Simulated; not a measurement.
# Zn2Al8O8S8Cu4, a composed functional: a self-consistent calculation at fixed positions

Program: an electronic-structure code (development build), plane waves with its own PAW datasets. The cell is a stack of two films. It was generated, and needn't be a real material.

## Input

Lengths are in Å, energies in eV and positions fractional. Keys for the starting density, mixing and convergence are left out.

```yaml
crystal:
  lattice:
    - [6.184094, 0.097586, 0.058053]
    - [2.653896, 5.109301, 0.004084]
    - [0.145193, -0.062324, 15.703857]
  atoms:
    - { symbol: Zn, position: [0.071645, 0.274167, 0.094294] }
    - { symbol: Zn, position: [0.764193, 0.918208, 0.017535] }
    - { symbol: Al, position: [0.587222, 0.788328, 0.199613] }
    - { symbol: Al, position: [0.425122, 0.617343, 0.057123] }
    - { symbol: Al, position: [0.589404, 0.28606, 0.203633] }
    - { symbol: Al, position: [0.074387, 0.787615, 0.207908] }
    - { symbol: O, position: [0.285651, 0.455844, 0.13442] }
    - { symbol: O, position: [0.769003, 0.943892, 0.142027] }
    - { symbol: O, position: [0.277299, 0.92087, 0.134336] }
    - { symbol: O, position: [0.452103, 0.101046, 0.271657] }
    - { symbol: O, position: [0.422422, 0.601086, 0.268006] }
    - { symbol: O, position: [0.906748, 0.103341, 0.278619] }
    - { symbol: O, position: [0.714968, 0.464643, 0.138049] }
    - { symbol: O, position: [0.898977, 0.656974, 0.270956] }
    - { symbol: S, position: [0.194535, 0.603044, 0.351938] }
    - { symbol: S, position: [0.599045, 0.404515, 0.677697] }
    - { symbol: S, position: [0.012019, 0.679038, 0.590805] }
    - { symbol: S, position: [0.409623, 0.485371, 0.908573] }
    - { symbol: S, position: [0.378441, 0.027631, 0.496374] }
    - { symbol: S, position: [0.805451, 0.803225, 0.815695] }
    - { symbol: S, position: [0.782136, 0.335505, 0.43081] }
    - { symbol: S, position: [0.201205, 0.124423, 0.749923] }
    - { symbol: Al, position: [0.480881, 0.725822, 0.386058] }
    - { symbol: Al, position: [0.899845, 0.497184, 0.708052] }
    - { symbol: Al, position: [0.079472, 0.421527, 0.46477] }
    - { symbol: Al, position: [0.486789, 0.202225, 0.790573] }
    - { symbol: Cu, position: [0.689027, 0.1179, 0.544176] }
    - { symbol: Cu, position: [0.119147, 0.891877, 0.879119] }
    - { symbol: Cu, position: [0.277977, 0.815592, 0.62756] }
    - { symbol: Cu, position: [0.70235, 0.604853, 0.95629] }
kpoints:
  mp_grid: { grid: [4, 4, 2], shift: [0.0, 0.5, 0.5] }
magnetization:
  spin_polarized: false
scf:
  occupations: { method: cold, width: 0.1321 }
  lower_state_search: "off"
hamiltonian:
  pseudopotentials: { kind: paw }
  xc: { exchange: rpbe, correlation: none }
basis:
  ecutwfc: 420
```

## Result

- Free energy: -48766.3251 eV per cell, -1625.5442 eV per atom (its zero depends on the PAW datasets)
- Energy extrapolated to zero smearing: -48766.3247 eV per cell
- Valence electrons: 220
- k-points at the start of the run: 16
- Spin: not polarised

Electrons near each atom are the smooth valence density's integral over a sphere (radii in Å: Zn 1.40, Al 1.40, O 0.95, S 1.32, Cu 1.40). The spheres may overlap, only waves up to 11 Å⁻¹ are summed, and the values aren't ionic charges.

| Atom | Electrons |
|---|---|
| Zn 1 | 11.25 |
| Zn 2 | 11.29 |
| Al 3 | 3.14 |
| Al 4 | 2.61 |
| Al 5 | 3.38 |
| Al 6 | 3.10 |
| O 7 | 5.75 |
| O 8 | 5.82 |
| O 9 | 5.78 |
| O 10 | 5.63 |
| O 11 | 5.82 |
| O 12 | 5.55 |
| O 13 | 5.83 |
| O 14 | 5.63 |
| S 15 | 5.54 |
| S 16 | 5.50 |
| S 17 | 5.50 |
| S 18 | 5.48 |
| S 19 | 5.52 |
| S 20 | 5.51 |
| S 21 | 5.48 |
| S 22 | 5.61 |
| Al 23 | 2.24 |
| Al 24 | 2.48 |
| Al 25 | 2.48 |
| Al 26 | 2.46 |
| Cu 27 | 18.37 |
| Cu 28 | 18.34 |
| Cu 29 | 18.46 |
| Cu 30 | 18.57 |

Long-wave Fourier components of the smooth valence density, as its integral over the cell times exp(-iG·r), in electrons:

| h k l | d, Å | Re | Im |
|---|---|---|---|
| 0 0 1 | 15.701 | 19.5 | -3.52 |
| 0 0 2 | 7.851 | 14.4 | -22.2 |
| 1 0 0 | 5.442 | 0.41 | 8.99 |
| 0 0 3 | 5.234 | -4.93 | 37.8 |
| 1 0 1 | 5.175 | 23.1 | 11.8 |
| 1 1 0 | 5.112 | 25.4 | -2.35 |
| 1 0 -1 | 5.110 | 3.23 | 8.76 |
| 0 1 0 | 5.067 | 17.1 | 25.1 |
| 1 1 1 | 4.876 | -6.54 | -0.75 |
| 1 1 -1 | 4.846 | -19.1 | -36.1 |
| 0 1 -1 | 4.834 | 4.31 | 4.86 |
| 0 1 1 | 4.810 | -29.6 | 31.5 |
| 1 0 2 | 4.516 | -10.4 | 37.8 |
| 1 0 -2 | 4.431 | 0.69 | 21.0 |

This state isn't known to be the ground state.
